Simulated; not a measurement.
# Si7, PBE: a self-consistent calculation at fixed positions

Program: an electronic-structure code (development build), plane waves with its own PAW datasets. The cell is a known structure type with other elements put in, then strained and with its atoms displaced. It was generated, and needn't be a real material.

## Input

Lengths are in Å, energies in eV and positions fractional. Keys for the starting density, mixing and convergence are left out.

```yaml
crystal:
  lattice:
    - [5.125274, 0.027706, 0.016035]
    - [0.027706, 5.159168, 0.044984]
    - [0.016035, 0.044984, 5.112293]
  atoms:
    - { symbol: Si, position: [0.213131, 0.486919, 0.515525] }
    - { symbol: Si, position: [0.489537, 0.175659, 0.5415] }
    - { symbol: Si, position: [0.771712, 0.510931, 0.511226] }
    - { symbol: Si, position: [0.507338, 0.758598, 0.517014] }
    - { symbol: Si, position: [0.505028, 0.496787, 0.22119] }
    - { symbol: Si, position: [0.50973, 0.489733, 0.806555] }
    - { symbol: Si, position: [0.997399, 0.007426, 0.051249] }
kpoints:
  mp_grid: { grid: [4, 4, 4], shift: [0.5, 0.0, 0.0] }
magnetization:
  spin_polarized: false
scf:
  occupations: { method: fermi_dirac }
  lower_state_search: "off"
hamiltonian:
  pseudopotentials: { kind: paw }
  xc: pbe
basis:
  ecutwfc: 420
```

## Result

- Free energy: -4434.4264 eV per cell, -633.4895 eV per atom (its zero depends on the PAW datasets)
- Energy extrapolated to zero smearing: -4434.3378 eV per cell
- Valence electrons: 28
- k-points at the start of the run: 32
- Spin: not polarised

Electrons near each atom are the smooth valence density's integral over a sphere (radii in Å: Si 1.40). The spheres may overlap, only waves up to 11 Å⁻¹ are summed, and the values aren't ionic charges.

| Atom | Electrons |
|---|---|
| Si 1 | 4.46 |
| Si 2 | 4.19 |
| Si 3 | 4.83 |
| Si 4 | 5.06 |
| Si 5 | 4.56 |
| Si 6 | 4.73 |
| Si 7 | 2.59 |

Long-wave Fourier components of the smooth valence density, as its integral over the cell times exp(-iG·r), in electrons:

| h k l | d, Å | Re | Im |
|---|---|---|---|
| 0 1 0 | 5.158 | -6.63 | -0.06 |
| 1 0 0 | 5.125 | -6.96 | 0.31 |
| 0 0 1 | 5.112 | -6.55 | 0.47 |
| 0 1 1 | 3.663 | 3.62 | -0.90 |
| 1 1 0 | 3.655 | 3.24 | -0.41 |
| 1 0 1 | 3.630 | 3.48 | -0.97 |
| 1 -1 0 | 3.616 | 4.10 | -0.07 |
| 1 0 -1 | 3.608 | 3.41 | 1.04 |
| 0 1 -1 | 3.600 | 3.00 | 0.15 |
| 1 1 1 | 2.997 | 2.18 | -0.28 |
| 1 -1 -1 | 2.963 | 1.42 | 0.31 |
| 1 1 -1 | 2.950 | 2.39 | 0.70 |
| 1 -1 1 | 2.941 | 1.79 | -0.51 |
| 0 2 0 | 2.579 | 2.28 | -0.42 |

This state isn't known to be the ground state.
